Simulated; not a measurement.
# Pt3Nb, r2SCAN with spin-orbit coupling: a self-consistent calculation at fixed positions

Program: an electronic-structure code (development build), plane waves with its own PAW datasets. The cell is a known structure type with other elements put in, at an estimated volume. It was generated, and needn't be a real material.

## Input

Lengths are in Å, energies in eV and positions fractional. Keys for the starting density, mixing and convergence are left out.

```yaml
crystal:
  lattice:
    - [3.979733, 0.0, 0.0]
    - [0.0, 3.979733, 0.0]
    - [0.0, 0.0, 3.979733]
  atoms:
    - { symbol: Pt, position: [0.0, 0.5, 0.5] }
    - { symbol: Pt, position: [0.5, 0.0, 0.5] }
    - { symbol: Pt, position: [0.5, 0.5, 0.0] }
    - { symbol: Nb, position: [0.0, 0.0, 0.0] }
kpoints:
  mp_grid: { grid: [5, 5, 5], shift: [0.0, 0.0, 0.0] }
magnetization:
  noncollinear: true
  spin_orbit: true
scf:
  occupations: { method: fermi_dirac, width: 0.0439 }
hamiltonian:
  pseudopotentials: { kind: paw_fr }
  xc: r2scan
basis:
  ecutwfc: 500
```

## Result

- Free energy: -42096.1865 eV per cell, -10524.0466 eV per atom (its zero depends on the PAW datasets)
- Energy extrapolated to zero smearing: -42096.1670 eV per cell
- Valence electrons: 67
- k-points at the start of the run: 10
- Spin: spinor wavefunctions, with every site's spin moment under 0.01 μB

Electrons near each atom are the smooth valence density's integral over a sphere (radii in Å: Pt 1.40, Nb 1.40). The spheres may overlap, only waves up to 11 Å⁻¹ are summed, and the values aren't ionic charges.

| Atom | Electrons |
|---|---|
| Pt 1 | 17.16 |
| Pt 2 | 17.16 |
| Pt 3 | 17.16 |
| Nb 4 | 11.30 |

Long-wave Fourier components of the smooth valence density, as the integral over the cell of the density times exp(-iG·r), in electrons:

| h k l | d, Å | Re | Im |
|---|---|---|---|
| 0 0 1 | 3.980 | -4.68 | 0.00 |
| 0 1 0 | 3.980 | -4.68 | 0.00 |
| 1 0 0 | 3.980 | -4.68 | 0.00 |
| 0 1 1 | 2.814 | -3.99 | 0.00 |
| 0 1 -1 | 2.814 | -3.99 | 0.00 |
| 1 0 1 | 2.814 | -3.99 | 0.00 |
| 1 0 -1 | 2.814 | -3.99 | 0.00 |
| 1 1 0 | 2.814 | -3.99 | 0.00 |
| 1 -1 0 | 2.814 | -3.99 | 0.00 |
| 1 1 1 | 2.298 | 28.4 | 0.00 |
| 1 1 -1 | 2.298 | 28.4 | 0.00 |
| 1 -1 1 | 2.298 | 28.4 | 0.00 |
| 1 -1 -1 | 2.298 | 28.4 | 0.00 |
| 0 0 2 | 1.990 | 22.5 | 0.00 |

A later search on this cell and these settings reached a lower state, so the state above isn't the ground state.
